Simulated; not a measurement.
# PbCs2Cl6, PBE: a self-consistent calculation at fixed positions

Program: an electronic-structure code (development build), plane waves with its own PAW datasets. The cell is strained, with displaced atoms. It was generated, and needn't be a real material.

## Input

Lengths are in Å, energies in eV and positions fractional. Keys for the starting density, mixing and convergence are left out.

```yaml
crystal:
  lattice:
    - [-0.076536, 4.897348, 4.949111]
    - [5.215495, -0.126639, 4.999215]
    - [5.238667, 4.970623, -0.149811]
  atoms:
    - { symbol: Pb, position: [0.011909, 0.011085, 0.983965] }
    - { symbol: Cs, position: [0.290498, 0.266712, 0.227563] }
    - { symbol: Cs, position: [0.730412, 0.744929, 0.73052] }
    - { symbol: Cl, position: [0.766778, 0.270602, 0.241147] }
    - { symbol: Cl, position: [0.257858, 0.73985, 0.25844] }
    - { symbol: Cl, position: [0.250066, 0.727772, 0.760825] }
    - { symbol: Cl, position: [0.73378, 0.265996, 0.760386] }
    - { symbol: Cl, position: [0.224399, 0.27443, 0.722017] }
    - { symbol: Cl, position: [0.795246, 0.757653, 0.21321] }
kpoints:
  mp_grid: { grid: [3, 3, 3], shift: [0.0, 0.5, 0.5] }
magnetization:
  spin_polarized: false
scf:
  occupations: { method: cold, width: 0.0906 }
  lower_state_search: "off"
hamiltonian:
  pseudopotentials: { kind: paw }
  xc: pbe
basis:
  ecutwfc: 420
```

## Result

- Free energy: -29736.1394 eV per cell, -3304.0155 eV per atom (its zero depends on the PAW datasets)
- Energy extrapolated to zero smearing: -29736.1394 eV per cell
- Valence electrons: 74
- k-points at the start of the run: 14
- Spin: not polarised

Electrons near each atom are the smooth valence density's integral over a sphere (radii in Å: Pb 1.40, Cs 1.40, Cl 1.28). The spheres may overlap, only waves up to 11 Å⁻¹ are summed, and the values aren't ionic charges.

| Atom | Electrons |
|---|---|
| Pb 1 | 12.02 |
| Cs 2 | 6.70 |
| Cs 3 | 6.70 |
| Cl 4 | 6.17 |
| Cl 5 | 6.17 |
| Cl 6 | 6.19 |
| Cl 7 | 6.21 |
| Cl 8 | 6.21 |
| Cl 9 | 6.24 |

Long-wave Fourier components of the smooth valence density, as the integral over the cell of the density times exp(-iG·r), in electrons:

| h k l | d, Å | Re | Im |
|---|---|---|---|
| 0 0 1 | 5.986 | 12.6 | 1.18 |
| 0 1 0 | 5.951 | 7.31 | -0.68 |
| 1 0 0 | 5.864 | 11.2 | -0.88 |
| 1 1 1 | 5.751 | 14.7 | -0.25 |
| 0 1 1 | 5.264 | 9.86 | -0.52 |
| 1 1 0 | 5.045 | 10.6 | 0.95 |
| 1 0 1 | 4.994 | 9.83 | 0.75 |
| 1 0 -1 | 3.679 | 8.41 | 0.27 |
| 1 -1 0 | 3.643 | 7.78 | 0.17 |
| 0 1 -1 | 3.622 | 8.08 | -0.48 |
| 1 2 1 | 3.607 | 7.84 | -0.71 |
| 1 1 2 | 3.603 | 7.40 | 5.35 |
| 2 1 1 | 3.481 | 7.44 | -1.78 |
| 0 1 2 | 3.166 | 9.62 | 1.26 |

This state isn't known to be the ground state.
